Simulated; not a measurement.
# Cr4Hf4, PBE: a self-consistent calculation at fixed positions

Program: an electronic-structure code (development build), plane waves with its own PAW datasets. The cell is a known structure type with other elements put in, at an estimated volume. It was generated, and needn't be a real material.

## Input

Lengths are in Å, energies in eV and positions fractional. Keys for the starting density, mixing and convergence are left out.

```yaml
crystal:
  lattice:
    - [6.775823, 0.0, 0.0]
    - [0.0, 3.710031, 0.0]
    - [0.0, 0.0, 5.137193]
  atoms:
    - { symbol: Cr, position: [0.04, 0.25, 0.63] }
    - { symbol: Cr, position: [0.46, 0.75, 0.13] }
    - { symbol: Cr, position: [0.54, 0.25, 0.87] }
    - { symbol: Cr, position: [0.96, 0.75, 0.37] }
    - { symbol: Hf, position: [0.178, 0.25, 0.124] }
    - { symbol: Hf, position: [0.322, 0.75, 0.624] }
    - { symbol: Hf, position: [0.678, 0.25, 0.376] }
    - { symbol: Hf, position: [0.822, 0.75, 0.876] }
kpoints:
  mp_grid: { grid: [3, 5, 4], shift: [0.5, 0.5, 0.5] }
magnetization:
  spin_polarized: false
scf:
  occupations: { method: fermi_dirac }
  lower_state_search: "off"
hamiltonian:
  pseudopotentials: { kind: paw }
  xc: pbe
basis:
  ecutwfc: 420
```

## Result

- Free energy: -76393.4353 eV per cell, -9549.1794 eV per atom (its zero depends on the PAW datasets)
- Energy extrapolated to zero smearing: -76393.2632 eV per cell
- Valence electrons: 160
- k-points at the start of the run: 12
- Spin: not polarised

Electrons near each atom are the smooth valence density's integral over a sphere (radii in Å: Cr 1.40, Hf 1.40). The spheres may overlap, only waves up to 11 Å⁻¹ are summed, and the values aren't ionic charges.

| Atom | Electrons |
|---|---|
| Cr 1 | 13.97 |
| Cr 2 | 13.97 |
| Cr 3 | 13.97 |
| Cr 4 | 13.97 |
| Hf 5 | 24.23 |
| Hf 6 | 24.23 |
| Hf 7 | 24.23 |
| Hf 8 | 24.23 |

Long-wave Fourier components of the smooth valence density, as its integral over the cell times exp(-iG·r), in electrons:

| h k l | d, Å | Re | Im |
|---|---|---|---|
| 1 0 1 | 4.094 | -4.04 | 0.00 |
| 1 0 -1 | 4.094 | -4.04 | 0.00 |
| 2 0 0 | 3.388 | -10.7 | 0.00 |
| 0 1 1 | 3.008 | -21.5 | 0.00 |
| 0 1 -1 | 3.008 | 21.5 | 0.00 |
| 2 0 1 | 2.828 | -24.3 | 0.00 |
| 2 0 -1 | 2.828 | 24.3 | 0.00 |
| 1 1 1 | 2.749 | -35.9 | 0.00 |
| 1 1 -1 | 2.749 | -35.9 | 0.00 |
| 1 -1 1 | 2.749 | 35.9 | 0.00 |
| 1 -1 -1 | 2.749 | 35.9 | 0.00 |
| 0 0 2 | 2.569 | -1.12 | 0.00 |
| 2 1 0 | 2.502 | -63.4 | 0.00 |
| 2 -1 0 | 2.502 | 63.4 | 0.00 |

This state isn't known to be the ground state.
